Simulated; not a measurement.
# O3Sr2Cu, PBE: a self-consistent calculation at fixed positions

Program: an electronic-structure code (development build), plane waves with its own PAW datasets. The cell is strained, with displaced atoms. It was generated, and needn't be a real material.

## Input

Lengths are in Å, energies in eV and positions fractional. Keys for the starting density, mixing and convergence are left out.

```yaml
crystal:
  lattice:
    - [-0.011418, 0.032595, 3.545807]
    - [0.016267, -4.003965, -0.036435]
    - [6.508333, 1.959273, -1.775408]
  atoms:
    - { symbol: O, position: [0.987798, 0.999588, 0.005777] }
    - { symbol: Sr, position: [0.352586, 0.853791, 0.700235] }
    - { symbol: Sr, position: [0.650382, 0.146588, 0.283912] }
    - { symbol: Cu, position: [0.005501, 0.507907, 0.002722] }
    - { symbol: O, position: [0.158647, 0.662723, 0.310147] }
    - { symbol: O, position: [0.857408, 0.358444, 0.696415] }
kpoints:
  mp_grid: { grid: [5, 5, 3], shift: [0.5, 0.5, 0.0] }
magnetization:
  spin_polarized: false
scf:
  occupations: { method: fermi_dirac }
  lower_state_search: "off"
hamiltonian:
  pseudopotentials: { kind: paw }
  xc: pbe
basis:
  ecutwfc: 420
```

## Result

- Free energy: -15420.8850 eV per cell, -2570.1475 eV per atom (its zero depends on the PAW datasets)
- Energy extrapolated to zero smearing: -15420.8628 eV per cell
- Valence electrons: 57
- k-points at the start of the run: 38
- Spin: not polarised

Electrons near each atom are the smooth valence density's integral over a sphere (radii in Å: O 0.95, Sr 1.40, Cu 1.40). The spheres may overlap, only waves up to 11 Å⁻¹ are summed, and the values aren't ionic charges.

| Atom | Electrons |
|---|---|
| O 1 | 5.64 |
| Sr 2 | 8.09 |
| Sr 3 | 8.13 |
| Cu 4 | 18.88 |
| O 5 | 5.60 |
| O 6 | 5.59 |

Long-wave Fourier components of the smooth valence density, as its integral over the cell times exp(-iG·r), in electrons:

| h k l | d, Å | Re | Im |
|---|---|---|---|
| 0 0 1 | 6.511 | 15.2 | -0.64 |
| 0 1 0 | 3.835 | -9.37 | 1.18 |
| 0 1 -1 | 3.818 | -9.20 | 0.62 |
| 1 0 -1 | 3.426 | 18.9 | 0.52 |
| 1 0 0 | 3.415 | 19.5 | -0.39 |
| 0 0 2 | 3.255 | 3.54 | -1.44 |
| 0 1 1 | 2.955 | -9.60 | -0.37 |
| 0 1 -2 | 2.931 | -9.47 | 1.19 |
| 1 0 -2 | 2.754 | 17.4 | -0.13 |
| 1 0 1 | 2.737 | 17.6 | 0.35 |
| 1 -1 0 | 2.679 | -26.0 | 0.04 |
| 1 1 -1 | 2.630 | -25.5 | 2.65 |
| 1 -1 -1 | 2.486 | -4.67 | 0.02 |
| 1 -1 1 | 2.468 | -4.59 | 0.26 |

This state isn't known to be the ground state.
